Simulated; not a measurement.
# SnNOH5, a composed functional: a self-consistent calculation at fixed positions

Program: an electronic-structure code (development build), plane waves with its own PAW datasets. The system is an isolated atom, molecule or cluster in a periodic box.

## Input

Lengths are in Å, energies in eV and positions fractional. Keys for the starting density, mixing and convergence are left out.

```yaml
crystal:
  lattice:
    - [13.691181, 0.0, 0.0]
    - [0.0, 13.821739, 0.0]
    - [0.0, 0.0, 12.290567]
  atoms:
    - { symbol: Sn, position: [0.550171561, 0.543319953, 0.505122109], spin: 0.3333 }
    - { symbol: "N", position: [0.478347667, 0.414400722, 0.544275488], spin: 0.3333 }
    - { symbol: O, position: [0.438024238, 0.381799857, 0.448471405], spin: 0.3333 }
    - { symbol: H, position: [0.616964648, 0.528563504, 0.390834093] }
    - { symbol: H, position: [0.469148885, 0.633803629, 0.486041228] }
    - { symbol: H, position: [0.628828528, 0.574475966, 0.609165907] }
    - { symbol: H, position: [0.531661941, 0.366196371, 0.565192206] }
    - { symbol: H, position: [0.371171472, 0.373682746, 0.462636039] }
kpoints:
  mp_grid: { grid: [1, 1, 1], shift: [0, 0, 0] }
magnetization:
  spin_polarized: true
scf:
  occupations: { method: fermi_dirac }
hamiltonian:
  pseudopotentials: { kind: paw }
  xc:
    exchange: pbe
    correlation: pbe
    exx: { coeff: 0.433, omega: 0.313 }
basis:
  ecutwfc: 420
total_charge: -1
```

## Result

- Free energy: -7059.4520 eV per cell, -882.4315 eV per atom (its zero depends on the PAW datasets)
- Valence electrons: 31
- k-points at the start of the run: 1
- Spin: collinear, with every site's spin moment under 0.01 μB

Electrons near each atom are the smooth valence density's integral over a sphere (radii in Å: Sn 1.40, N 1.02, O 0.95, H 0.66). The spheres may overlap, only waves up to 11 Å⁻¹ are summed, and the values aren't ionic charges.

| Atom | Electrons |
|---|---|
| Sn 1 | 12.60 |
| N 2 | 5.42 |
| O 3 | 6.07 |
| H 4 | 0.67 |
| H 5 | 0.67 |
| H 6 | 0.66 |
| H 7 | 0.97 |
| H 8 | 1.14 |

Long-wave Fourier components of the smooth valence density, as its integral over the cell times exp(-iG·r), in electrons:

| h k l | d, Å | Re | Im |
|---|---|---|---|
| 0 1 0 | 13.822 | -25.5 | -2.98 |
| 1 0 0 | 13.691 | -27.2 | 1.93 |
| 0 0 1 | 12.291 | -28.0 | -0.04 |
| 1 1 0 | 9.727 | 19.5 | 0.31 |
| 1 -1 0 | 9.727 | 26.6 | -5.31 |
| 0 1 1 | 9.185 | 23.0 | 2.54 |
| 0 1 -1 | 9.185 | 24.5 | 2.85 |
| 1 0 1 | 9.146 | 24.6 | -1.71 |
| 1 0 -1 | 9.146 | 26.4 | -1.59 |
| 1 1 1 | 7.627 | -17.3 | 0.24 |
| 1 1 -1 | 7.627 | -19.5 | -0.87 |
| 1 -1 1 | 7.627 | -24.8 | 4.64 |
| 1 -1 -1 | 7.627 | -25.0 | 4.83 |
| 0 2 0 | 6.911 | 14.5 | 3.12 |

This state isn't known to be the ground state.
